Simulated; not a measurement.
# Hf4Si4Pd4, a composed functional: a self-consistent calculation at fixed positions

Program: an electronic-structure code (development build), plane waves with its own PAW datasets. The cell is strained, with displaced atoms. It was generated, and needn't be a real material.

## Input

Lengths are in Å, energies in eV and positions fractional. Keys for the starting density, mixing and convergence are left out.

```yaml
crystal:
  lattice:
    - [6.436951, -0.004699, -0.000434]
    - [-0.002771, 3.798763, -9.6e-05]
    - [-0.0005, -0.000187, 7.417534]
  atoms:
    - { symbol: Hf, position: [0.034153, 0.258431, 0.184117] }
    - { symbol: Hf, position: [0.46781, 0.756516, 0.68437] }
    - { symbol: Hf, position: [0.523399, 0.253281, 0.318762] }
    - { symbol: Hf, position: [0.977801, 0.759754, 0.820051] }
    - { symbol: Si, position: [0.761254, 0.240155, 0.636098] }
    - { symbol: Si, position: [0.731369, 0.742993, 0.138814] }
    - { symbol: Si, position: [0.261084, 0.259762, 0.871051] }
    - { symbol: Si, position: [0.234001, 0.759455, 0.373558] }
    - { symbol: Pd, position: [0.139237, 0.244592, 0.562013] }
    - { symbol: Pd, position: [0.356702, 0.757597, 0.054153] }
    - { symbol: Pd, position: [0.630564, 0.243072, 0.945979] }
    - { symbol: Pd, position: [0.856955, 0.733729, 0.441015] }
kpoints:
  mp_grid: { grid: [3, 5, 3], shift: [0.0, 0.0, 0.0] }
magnetization:
  spin_polarized: false
scf:
  occupations: { method: gaussian, width: 0.0387 }
  lower_state_search: "off"
hamiltonian:
  pseudopotentials: { kind: paw }
  xc: { exchange: { b88: 0.34, rpbe: 0.66 }, correlation: lyp }
basis:
  ecutwfc: 420
```

## Result

- Free energy: -93408.6603 eV per cell, -7784.0550 eV per atom (its zero depends on the PAW datasets)
- Energy extrapolated to zero smearing: -93408.6596 eV per cell
- Valence electrons: 192
- k-points at the start of the run: 23
- Spin: not polarised

Electrons near each atom are the smooth valence density's integral over a sphere (radii in Å: Hf 1.40, Si 1.40, Pd 1.40). The spheres may overlap, only waves up to 11 Å⁻¹ are summed, and the values aren't ionic charges.

| Atom | Electrons |
|---|---|
| Hf 1 | 24.13 |
| Hf 2 | 24.15 |
| Hf 3 | 24.15 |
| Hf 4 | 24.14 |
| Si 5 | 3.99 |
| Si 6 | 4.02 |
| Si 7 | 4.15 |
| Si 8 | 4.05 |
| Pd 9 | 17.80 |
| Pd 10 | 17.81 |
| Pd 11 | 17.78 |
| Pd 12 | 17.78 |

Long-wave Fourier components of the smooth valence density, as the integral over the cell of the density times exp(-iG·r), in electrons:

| h k l | d, Å | Re | Im |
|---|---|---|---|
| 0 0 1 | 7.418 | 0.61 | 0.21 |
| 1 0 0 | 6.437 | -0.73 | -3.62 |
| 1 0 -1 | 4.862 | -2.28 | -1.29 |
| 1 0 1 | 4.861 | -0.22 | -1.14 |
| 0 1 0 | 3.799 | 0.92 | -0.09 |
| 0 0 2 | 3.709 | -12.3 | 0.87 |
| 0 1 -1 | 3.381 | 47.4 | -3.04 |
| 0 1 1 | 3.381 | -44.2 | 4.24 |
| 1 -1 0 | 3.274 | -0.97 | -2.09 |
| 1 1 0 | 3.269 | -1.91 | -0.32 |
| 2 0 0 | 3.219 | 54.2 | -1.32 |
| 1 0 -2 | 3.214 | 27.9 | 1.85 |
| 1 0 2 | 3.213 | -29.7 | 0.80 |
| 1 -1 -1 | 2.995 | -24.2 | 1.10 |

This state isn't known to be the ground state.
